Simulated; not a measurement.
# Re2Ag2O8, PBE: a self-consistent calculation at fixed positions

Program: an electronic-structure code (development build), plane waves with its own PAW datasets. The cell is a slab in vacuum. It was generated, and needn't be a real material.

## Input

Lengths are in Å, energies in eV and positions fractional. Keys for the starting density, mixing and convergence are left out.

```yaml
crystal:
  lattice:
    - [6.98748, 0.0, 0.0]
    - [-2.970271, 6.46562, 0.0]
    - [0.0, 0.0, 12.938739]
  atoms:
    - { symbol: Re, position: [0.601843, 0.846725, 0.278207] }
    - { symbol: Re, position: [0.098338, 0.848593, 0.134876] }
    - { symbol: Ag, position: [0.592426, 0.345146, 0.130674] }
    - { symbol: Ag, position: [0.100539, 0.351405, 0.274276] }
    - { symbol: O, position: [0.36526, 0.445829, 0.01143] }
    - { symbol: O, position: [0.229004, 0.814631, 0.024997] }
    - { symbol: O, position: [0.499257, 0.586682, 0.247952] }
    - { symbol: O, position: [0.141183, 0.718537, 0.239282] }
    - { symbol: O, position: [0.836317, 0.751382, 0.099914] }
    - { symbol: O, position: [0.97168, 0.387079, 0.090054] }
    - { symbol: O, position: [0.208807, 0.125272, 0.160133] }
    - { symbol: O, position: [0.570178, 0.981702, 0.171767] }
kpoints:
  mp_grid: { grid: [3, 3, 1], shift: [0.0, 0.0, 0.0] }
magnetization:
  spin_polarized: false
scf:
  occupations: { method: fermi_dirac }
  lower_state_search: "off"
hamiltonian:
  pseudopotentials: { kind: paw }
  xc: pbe
basis:
  ecutwfc: 420
```

## Result

- Free energy: -41436.5345 eV per cell, -3453.0445 eV per atom (its zero depends on the PAW datasets)
- Energy extrapolated to zero smearing: -41436.2132 eV per cell
- Valence electrons: 116
- k-points at the start of the run: 5
- Spin: not polarised

Electrons near each atom are the smooth valence density's integral over a sphere (radii in Å: Re 1.40, Ag 1.40, O 0.95). The spheres may overlap, only waves up to 11 Å⁻¹ are summed, and the values aren't ionic charges.

| Atom | Electrons |
|---|---|
| Re 1 | 14.25 |
| Re 2 | 15.36 |
| Ag 3 | 17.65 |
| Ag 4 | 17.68 |
| O 5 | 5.12 |
| O 6 | 5.61 |
| O 7 | 5.67 |
| O 8 | 5.73 |
| O 9 | 5.71 |
| O 10 | 5.19 |
| O 11 | 5.64 |
| O 12 | 5.61 |

Long-wave Fourier components of the smooth valence density, as the integral over the cell of the density times exp(-iG·r), in electrons:

| h k l | d, Å | Re | Im |
|---|---|---|---|
| 0 0 1 | 12.939 | 45.1 | -86.5 |
| 0 0 2 | 6.469 | -32.7 | -43.9 |
| 0 1 0 | 6.466 | -8.90 | 3.35 |
| 1 0 0 | 6.349 | -0.43 | -12.1 |
| 1 -1 0 | 5.935 | 0.54 | 0.36 |
| 0 1 1 | 5.784 | -1.92 | 5.09 |
| 0 1 -1 | 5.784 | -5.05 | -3.75 |
| 1 0 1 | 5.700 | -6.54 | -5.33 |
| 1 0 -1 | 5.700 | 5.18 | -4.87 |
| 1 -1 1 | 5.395 | 7.39 | -23.8 |
| 1 -1 -1 | 5.395 | -6.90 | -23.6 |
| 0 1 2 | 4.573 | -3.20 | -2.27 |
| 0 1 -2 | 4.573 | 1.63 | 1.69 |
| 1 0 2 | 4.532 | 2.88 | 1.09 |

This state isn't known to be the ground state.
